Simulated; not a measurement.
# RhNbSn, PBE with spin-orbit coupling: a self-consistent calculation at fixed positions

Program: an electronic-structure code (development build), plane waves with its own PAW datasets. The cell is a crystal's, with a point defect. It was generated, and needn't be a real material.

## Input

Lengths are in Å, energies in eV and positions fractional. Keys for the starting density, mixing and convergence are left out.

```yaml
crystal:
  lattice:
    - [-0.016994, 3.037079, 3.160304]
    - [2.961292, 0.017159, 3.126151]
    - [2.987671, 3.029304, -0.00922]
  atoms:
    - { symbol: Rh, position: [0.227363, 0.28102, 0.207758], spin: 1, spin_axis: [0.7022, 0.71198, -0.00217] }
    - { symbol: Nb, position: [0.953347, 0.016805, 0.961779], spin: 1, spin_axis: [0.7022, 0.71198, -0.00217] }
    - { symbol: Sn, position: [0.527684, 0.477894, 0.512329] }
kpoints:
  mp_grid: { grid: [5, 5, 5], shift: [0.5, 0.5, 0.5] }
magnetization:
  noncollinear: true
  spin_orbit: true
scf:
  occupations: { method: gaussian, width: 0.0114 }
hamiltonian:
  pseudopotentials: { kind: paw_fr }
  xc: pbe
basis:
  ecutwfc: 420
```

## Result

- Free energy: -16984.9251 eV per cell, -5661.6417 eV per atom (its zero depends on the PAW datasets)
- Energy extrapolated to zero smearing: -16984.9251 eV per cell
- Valence electrons: 44
- k-points at the start of the run: 125
- Spin: spinor wavefunctions, with every site's spin moment under 0.01 μB

Electrons near each atom are the smooth valence density's integral over a sphere (radii in Å: Rh 1.40, Nb 1.40, Sn 1.40). The spheres may overlap, only waves up to 11 Å⁻¹ are summed, and the values aren't ionic charges.

| Atom | Electrons |
|---|---|
| Rh 1 | 16.75 |
| Nb 2 | 11.41 |
| Sn 3 | 12.67 |

Long-wave Fourier components of the smooth valence density, as the integral over the cell of the density times exp(-iG·r), in electrons:

| h k l | d, Å | Re | Im |
|---|---|---|---|
| 1 0 0 | 3.543 | 0.17 | -8.08 |
| 0 0 1 | 3.532 | 1.65 | -9.06 |
| 1 1 1 | 3.518 | -4.55 | 16.2 |
| 0 1 0 | 3.492 | -3.65 | -13.9 |
| 1 1 0 | 3.147 | 4.34 | 1.63 |
| 1 0 1 | 3.025 | 3.87 | -2.85 |
| 0 1 1 | 2.983 | 4.09 | 0.65 |
| 2 1 1 | 2.190 | 16.0 | 3.86 |
| 1 0 -1 | 2.180 | 17.6 | -1.25 |
| 0 1 -1 | 2.172 | 16.4 | -3.54 |
| 1 2 1 | 2.150 | 17.1 | 1.63 |
| 1 1 2 | 2.127 | 15.2 | 4.85 |
| 1 -1 0 | 2.120 | 15.9 | 2.25 |
| 2 1 0 | 1.893 | -2.26 | 8.50 |

This state isn't known to be the ground state.
